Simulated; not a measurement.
# Fe2O2, PBE: a self-consistent calculation at fixed positions

Program: an electronic-structure code (development build), plane waves with its own PAW datasets. The cell is a known structure type with other elements put in, at an estimated volume. It was generated, and needn't be a real material.

## Input

Lengths are in Å, energies in eV and positions fractional. Keys for the starting density, mixing and convergence are left out.

```yaml
crystal:
  lattice:
    - [4.28655384, 2.14327692, 2.14327692]
    - [2.14327692, 4.28655384, 2.14327692]
    - [2.14327692, 2.14327692, 4.28655384]
  atoms:
    - { symbol: Fe, position: [0.0, 0.0, 0.0], spin: 4.0 }
    - { symbol: Fe, position: [0.5, 0.5, 0.5], spin: 4.0 }
    - { symbol: O, position: [0.25, 0.25, 0.25] }
    - { symbol: O, position: [0.75, 0.75, 0.75] }
kpoints:
  mp_grid: { grid: [7, 7, 7], shift: [0.0, 0.0, 0.0] }
magnetization:
  spin_polarized: true
scf:
  occupations: { method: fermi_dirac, width: 0.0137 }
hamiltonian:
  pseudopotentials: { kind: paw }
  xc: pbe
basis:
  ecutwfc: 420
```

## Result

- Free energy: -10094.2304 eV per cell, -2523.5576 eV per atom (its zero depends on the PAW datasets)
- Energy extrapolated to zero smearing: -10094.2295 eV per cell
- Valence electrons: 44
- k-points at the start of the run: 44
- Spin: collinear
- Total spin moment of the cell: about 8.0 μB

Electrons near each atom are the smooth valence density's integral over a sphere (radii in Å: Fe 1.40, O 0.95). The spheres may overlap, only waves up to 11 Å⁻¹ are summed, and the values aren't ionic charges. The spin moments are the program's own, from other spheres that don't overlap.

| Atom | Electrons | Spin moment, μB |
|---|---|---|
| Fe 1 | 15.53 | 3.44 |
| Fe 2 | 15.53 | 3.44 |
| O 3 | 5.72 | 0.32 |
| O 4 | 5.72 | 0.32 |

Long-wave Fourier components of the smooth valence density, as its integral over the cell times exp(-iG·r), in electrons:

| h k l | d, Å | Re | Im |
|---|---|---|---|
| 2 2 2 | 2.475 | 12.4 | 0.00 |
| 0 1 1 | 2.475 | 12.4 | 0.00 |
| 1 0 1 | 2.475 | 12.4 | 0.00 |
| 1 1 0 | 2.475 | 12.4 | 0.00 |
| 1 1 2 | 2.143 | 24.6 | 0.00 |
| 1 2 1 | 2.143 | 24.6 | 0.00 |
| 2 1 1 | 2.143 | 24.6 | 0.00 |
| 2 3 3 | 1.516 | 15.9 | 0.00 |
| 3 2 3 | 1.516 | 15.9 | 0.00 |
| 3 3 2 | 1.516 | 15.9 | 0.00 |
| 0 1 -1 | 1.516 | 15.9 | 0.00 |
| 1 0 -1 | 1.516 | 15.9 | 0.00 |
| 1 -1 0 | 1.516 | 15.9 | 0.00 |
| 1 2 3 | 1.292 | 6.93 | 0.00 |

This state isn't known to be the ground state.
